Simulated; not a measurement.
# Ga2La, PBE: a self-consistent calculation at fixed positions

Program: an electronic-structure code (development build), plane waves with its own PAW datasets. The cell matches entry 1523111 of the Crystallography Open Database, at 1.038 times its volume per atom.

## Input

Lengths are in Å, energies in eV and positions fractional. Keys for the starting density, mixing and convergence are left out.

```yaml
crystal:
  lattice:
    - [4.366517, 0.0, 0.0]
    - [-2.183258, 3.781517, 0.0]
    - [0.0, 0.0, 4.469782]
  atoms:
    - { symbol: Ga, position: [0.3333, 0.6667, 0.5] }
    - { symbol: Ga, position: [0.6666, 0.3333, 0.5] }
    - { symbol: La, position: [0.0, 0.0, 0.0] }
kpoints:
  mp_grid: { grid: [5, 5, 4], shift: [0.0, 0.0, 0.0] }
magnetization:
  spin_polarized: false
scf:
  occupations: { method: fermi_dirac }
  lower_state_search: "off"
hamiltonian:
  pseudopotentials: { kind: paw }
  xc: pbe
basis:
  ecutwfc: 420
```

## Result

- Free energy: -13818.2487 eV per cell, -4606.0829 eV per atom (its zero depends on the PAW datasets)
- Energy extrapolated to zero smearing: -13818.2265 eV per cell
- Valence electrons: 37
- k-points at the start of the run: 27
- Spin: not polarised

Electrons near each atom are the smooth valence density's integral over a sphere (radii in Å: Ga 1.40, La 1.40). The spheres may overlap, only waves up to 11 Å⁻¹ are summed, and the values aren't ionic charges.

| Atom | Electrons |
|---|---|
| Ga 1 | 12.14 |
| Ga 2 | 12.14 |
| La 3 | 8.18 |

Long-wave Fourier components of the smooth valence density, as its integral over the cell times exp(-iG·r), in electrons:

| h k l | d, Å | Re | Im |
|---|---|---|---|
| 0 0 1 | 4.470 | -15.0 | 0.00 |
| 0 1 0 | 3.781 | -4.69 | 0.00 |
| 1 0 0 | 3.781 | -4.70 | 0.00 |
| 1 -1 0 | 3.781 | -4.70 | 0.00 |
| 0 1 1 | 2.887 | 12.6 | 0.00 |
| 0 1 -1 | 2.887 | 12.6 | 0.00 |
| 1 0 1 | 2.887 | 12.6 | 0.00 |
| 1 0 -1 | 2.887 | 12.6 | 0.00 |
| 1 -1 1 | 2.887 | 12.6 | 0.00 |
| 1 -1 -1 | 2.887 | 12.6 | 0.00 |
| 0 0 2 | 2.235 | 17.0 | 0.00 |
| 1 1 0 | 2.183 | 16.7 | 0.00 |
| 1 -2 0 | 2.183 | 16.7 | 0.00 |
| 2 -1 0 | 2.183 | 16.7 | 0.01 |

This state isn't known to be the ground state.
